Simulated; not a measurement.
# Mn6Ge6Zr, PBE: a self-consistent calculation at fixed positions

Program: an electronic-structure code (development build), plane waves with its own PAW datasets. The cell is strained, with displaced atoms. It was generated, and needn't be a real material.

## Input

Lengths are in Å, energies in eV and positions fractional. Keys for the starting density, mixing and convergence are left out.

```yaml
crystal:
  lattice:
    - [2.552023, 4.43844, -0.031486]
    - [-2.455903, 4.382945, -0.041431]
    - [0.015673, -0.06635, 7.846549]
  atoms:
    - { symbol: Mn, position: [0.504356, 0.530264, 0.252029] }
    - { symbol: Mn, position: [0.489951, 0.009371, 0.247998] }
    - { symbol: Mn, position: [0.973367, 0.522441, 0.252892] }
    - { symbol: Mn, position: [0.985998, 0.49953, 0.734173] }
    - { symbol: Mn, position: [0.534231, 0.990759, 0.735985] }
    - { symbol: Mn, position: [0.507892, 0.486502, 0.770368] }
    - { symbol: Ge, position: [0.361998, 0.317908, 0.509248] }
    - { symbol: Ge, position: [0.681491, 0.660237, 0.508254] }
    - { symbol: Zr, position: [0.017445, 0.005913, 0.490012] }
    - { symbol: Ge, position: [0.987041, 0.01567, 0.153274] }
    - { symbol: Ge, position: [0.991086, 0.999071, 0.832157] }
    - { symbol: Ge, position: [0.311474, 0.343194, 0.987568] }
    - { symbol: Ge, position: [0.693201, 0.626504, 0.994612] }
kpoints:
  mp_grid: { grid: [4, 4, 3], shift: [0.0, 0.0, 0.5] }
magnetization:
  spin_polarized: false
scf:
  occupations: { method: cold, width: 0.0345 }
  lower_state_search: "off"
hamiltonian:
  pseudopotentials: { kind: paw }
  xc: pbe
basis:
  ecutwfc: 420
```

## Result

- Free energy: -53347.5171 eV per cell, -4103.6552 eV per atom (its zero depends on the PAW datasets)
- Energy extrapolated to zero smearing: -53347.5160 eV per cell
- Valence electrons: 186
- k-points at the start of the run: 26
- Spin: not polarised

Electrons near each atom are the smooth valence density's integral over a sphere (radii in Å: Mn 1.40, Ge 1.40, Zr 1.40). The spheres may overlap, only waves up to 11 Å⁻¹ are summed, and the values aren't ionic charges.

| Atom | Electrons |
|---|---|
| Mn 1 | 15.08 |
| Mn 2 | 15.03 |
| Mn 3 | 15.09 |
| Mn 4 | 15.29 |
| Mn 5 | 15.25 |
| Mn 6 | 15.30 |
| Ge 7 | 13.52 |
| Ge 8 | 13.71 |
| Zr 9 | 10.13 |
| Ge 10 | 13.21 |
| Ge 11 | 13.29 |
| Ge 12 | 13.38 |
| Ge 13 | 13.49 |

Long-wave Fourier components of the smooth valence density, as the integral over the cell of the density times exp(-iG·r), in electrons:

| h k l | d, Å | Re | Im |
|---|---|---|---|
| 0 0 1 | 7.846 | 2.21 | 2.67 |
| 1 1 0 | 4.409 | -16.4 | -2.72 |
| 1 0 0 | 4.396 | -14.3 | 8.53 |
| 0 1 0 | 4.314 | -18.7 | -0.47 |
| 0 0 2 | 3.923 | -29.2 | -0.85 |
| 1 1 -1 | 3.872 | 13.1 | 0.49 |
| 1 0 -1 | 3.843 | 7.97 | 0.46 |
| 1 0 1 | 3.827 | 3.87 | -0.72 |
| 1 1 1 | 3.817 | 2.29 | -0.94 |
| 0 1 -1 | 3.799 | -3.25 | 0.30 |
| 0 1 1 | 3.761 | 3.11 | -2.51 |
| 1 1 -2 | 2.956 | 0.53 | -6.33 |
| 1 0 -2 | 2.934 | -0.84 | -2.31 |
| 1 0 2 | 2.920 | 2.23 | -6.75 |

This state isn't known to be the ground state. Spin polarisation was switched off, and a magnetic state may lie much lower.
